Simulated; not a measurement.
# Cd2Be2O8, a composed functional: a self-consistent calculation at fixed positions

Program: an electronic-structure code (development build), plane waves with its own PAW datasets. The cell is a known structure type with other elements put in, then strained and with its atoms displaced. It was generated, and needn't be a real material.

## Input

Lengths are in Å, energies in eV and positions fractional. Keys for the starting density, mixing and convergence are left out.

```yaml
crystal:
  lattice:
    - [2.806388, 4.312918, 0.000737]
    - [2.806692, -4.313116, -0.000139]
    - [-0.00073, -0.000696, -6.848161]
  atoms:
    - { symbol: Cd, position: [0.995131, 0.999968, 0.007048] }
    - { symbol: Cd, position: [0.014323, 0.000569, 0.497487] }
    - { symbol: Be, position: [0.35776, 0.646143, 0.745914] }
    - { symbol: Be, position: [0.646506, 0.349332, 0.251301] }
    - { symbol: O, position: [0.253159, 0.765012, 0.965805] }
    - { symbol: O, position: [0.761563, 0.242767, 0.474291] }
    - { symbol: O, position: [0.762267, 0.237136, 0.030613] }
    - { symbol: O, position: [0.232518, 0.760829, 0.534046] }
    - { symbol: O, position: [0.232699, 0.269493, 0.749179] }
    - { symbol: O, position: [0.765802, 0.71761, 0.241802] }
    - { symbol: O, position: [0.282969, 0.236841, 0.253345] }
    - { symbol: O, position: [0.713769, 0.750877, 0.749358] }
kpoints:
  mp_grid: { grid: [4, 4, 3], shift: [0.5, 0.5, 0.5] }
magnetization:
  spin_polarized: false
scf:
  occupations: { method: fermi_dirac }
  lower_state_search: "off"
hamiltonian:
  pseudopotentials: { kind: paw }
  xc: { exchange: b88, correlation: lda }
basis:
  ecutwfc: 420
```

## Result

- Free energy: -21445.1863 eV per cell, -1787.0989 eV per atom (its zero depends on the PAW datasets)
- Energy extrapolated to zero smearing: -21444.9047 eV per cell
- Valence electrons: 92
- k-points at the start of the run: 24
- Spin: not polarised

Electrons near each atom are the smooth valence density's integral over a sphere (radii in Å: Cd 1.40, Be 1.31, O 0.95). The spheres may overlap, only waves up to 11 Å⁻¹ are summed, and the values aren't ionic charges.

| Atom | Electrons |
|---|---|
| Cd 1 | 18.85 |
| Cd 2 | 18.88 |
| Be 3 | 3.00 |
| Be 4 | 2.93 |
| O 5 | 5.39 |
| O 6 | 5.39 |
| O 7 | 5.43 |
| O 8 | 5.45 |
| O 9 | 5.47 |
| O 10 | 5.49 |
| O 11 | 5.51 |
| O 12 | 5.47 |

Long-wave Fourier components of the smooth valence density, as its integral over the cell times exp(-iG·r), in electrons:

| h k l | d, Å | Re | Im |
|---|---|---|---|
| 0 0 1 | 6.848 | 0.03 | -0.66 |
| 0 1 0 | 4.705 | 32.0 | -0.13 |
| 1 0 0 | 4.705 | 31.7 | -0.97 |
| 1 -1 0 | 4.313 | 30.9 | -1.41 |
| 1 0 -1 | 3.878 | -5.69 | 3.20 |
| 0 1 -1 | 3.878 | 5.43 | 1.28 |
| 0 1 1 | 3.878 | -4.94 | -0.44 |
| 1 0 1 | 3.877 | 4.67 | 1.16 |
| 1 -1 -1 | 3.650 | 6.03 | 3.41 |
| 1 -1 1 | 3.649 | -5.73 | 1.27 |
| 0 0 2 | 3.424 | 25.8 | -1.49 |
| 1 1 0 | 2.807 | 26.3 | -2.01 |
| 1 0 -2 | 2.769 | 26.7 | 0.55 |
| 0 1 -2 | 2.769 | 27.5 | 0.42 |

This state isn't known to be the ground state.
